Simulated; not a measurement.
# Ge8Cd4Sn2, a composed functional: a self-consistent calculation at fixed positions

Program: an electronic-structure code (development build), plane waves with its own PAW datasets. The cell is a known structure type with other elements put in, at an estimated volume. It was generated, and needn't be a real material.

## Input

Lengths are in Å, energies in eV and positions fractional. Keys for the starting density, mixing and convergence are left out.

```yaml
crystal:
  lattice:
    - [6.144322, 0.0, 0.0]
    - [0.0, 10.954751, 0.0]
    - [0.0, 0.0, 3.537472]
  atoms:
    - { symbol: Ge, position: [0.37, 0.31, 0.0] }
    - { symbol: Ge, position: [0.63, 0.69, 0.0] }
    - { symbol: Ge, position: [0.87, 0.19, 0.0] }
    - { symbol: Ge, position: [0.13, 0.81, 0.0] }
    - { symbol: Cd, position: [0.058, 0.32, 0.5] }
    - { symbol: Cd, position: [0.942, 0.68, 0.5] }
    - { symbol: Cd, position: [0.558, 0.18, 0.5] }
    - { symbol: Cd, position: [0.442, 0.82, 0.5] }
    - { symbol: Sn, position: [0.0, 0.0, 0.0] }
    - { symbol: Sn, position: [0.5, 0.5, 0.0] }
    - { symbol: Ge, position: [0.21, 0.05, 0.5] }
    - { symbol: Ge, position: [0.79, 0.95, 0.5] }
    - { symbol: Ge, position: [0.71, 0.45, 0.5] }
    - { symbol: Ge, position: [0.29, 0.55, 0.5] }
kpoints:
  mp_grid: { grid: [3, 2, 5], shift: [0.0, 0.0, 0.0] }
magnetization:
  spin_polarized: false
scf:
  occupations: { method: fermi_dirac, width: 0.109 }
  lower_state_search: "off"
hamiltonian:
  pseudopotentials: { kind: paw }
  xc: { exchange: b88, correlation: lyp }
basis:
  ecutwfc: 420
```

## Result

- Free energy: -79575.2755 eV per cell, -5683.9482 eV per atom (its zero depends on the PAW datasets)
- Energy extrapolated to zero smearing: -79575.1703 eV per cell
- Valence electrons: 220
- k-points at the start of the run: 12
- Spin: not polarised

Electrons near each atom are the smooth valence density's integral over a sphere (radii in Å: Ge 1.40, Cd 1.40, Sn 1.40). The spheres may overlap, only waves up to 11 Å⁻¹ are summed, and the values aren't ionic charges.

| Atom | Electrons |
|---|---|
| Ge 1 | 13.48 |
| Ge 2 | 13.48 |
| Ge 3 | 13.48 |
| Ge 4 | 13.48 |
| Cd 5 | 19.15 |
| Cd 6 | 19.15 |
| Cd 7 | 19.15 |
| Cd 8 | 19.15 |
| Sn 9 | 13.67 |
| Sn 10 | 13.67 |
| Ge 11 | 13.57 |
| Ge 12 | 13.57 |
| Ge 13 | 13.57 |
| Ge 14 | 13.57 |

Long-wave Fourier components of the smooth valence density, as its integral over the cell times exp(-iG·r), in electrons:

| h k l | d, Å | Re | Im |
|---|---|---|---|
| 0 2 0 | 5.477 | -17.5 | 0.00 |
| 1 1 0 | 5.359 | 19.1 | 0.00 |
| 1 -1 0 | 5.359 | 19.1 | 0.00 |
| 1 2 0 | 4.089 | 14.3 | 0.00 |
| 1 -2 0 | 4.089 | -14.3 | 0.00 |
| 0 0 1 | 3.538 | -40.8 | 0.00 |
| 1 3 0 | 3.139 | 48.4 | 0.00 |
| 1 -3 0 | 3.139 | 48.4 | 0.00 |
| 2 0 0 | 3.072 | 20.6 | 0.00 |
| 0 2 1 | 2.972 | -9.12 | 0.00 |
| 0 2 -1 | 2.972 | -9.12 | 0.00 |
| 2 1 0 | 2.958 | -2.10 | 0.00 |
| 2 -1 0 | 2.958 | 2.10 | 0.00 |
| 1 1 1 | 2.952 | 38.0 | 0.00 |

This state isn't known to be the ground state.
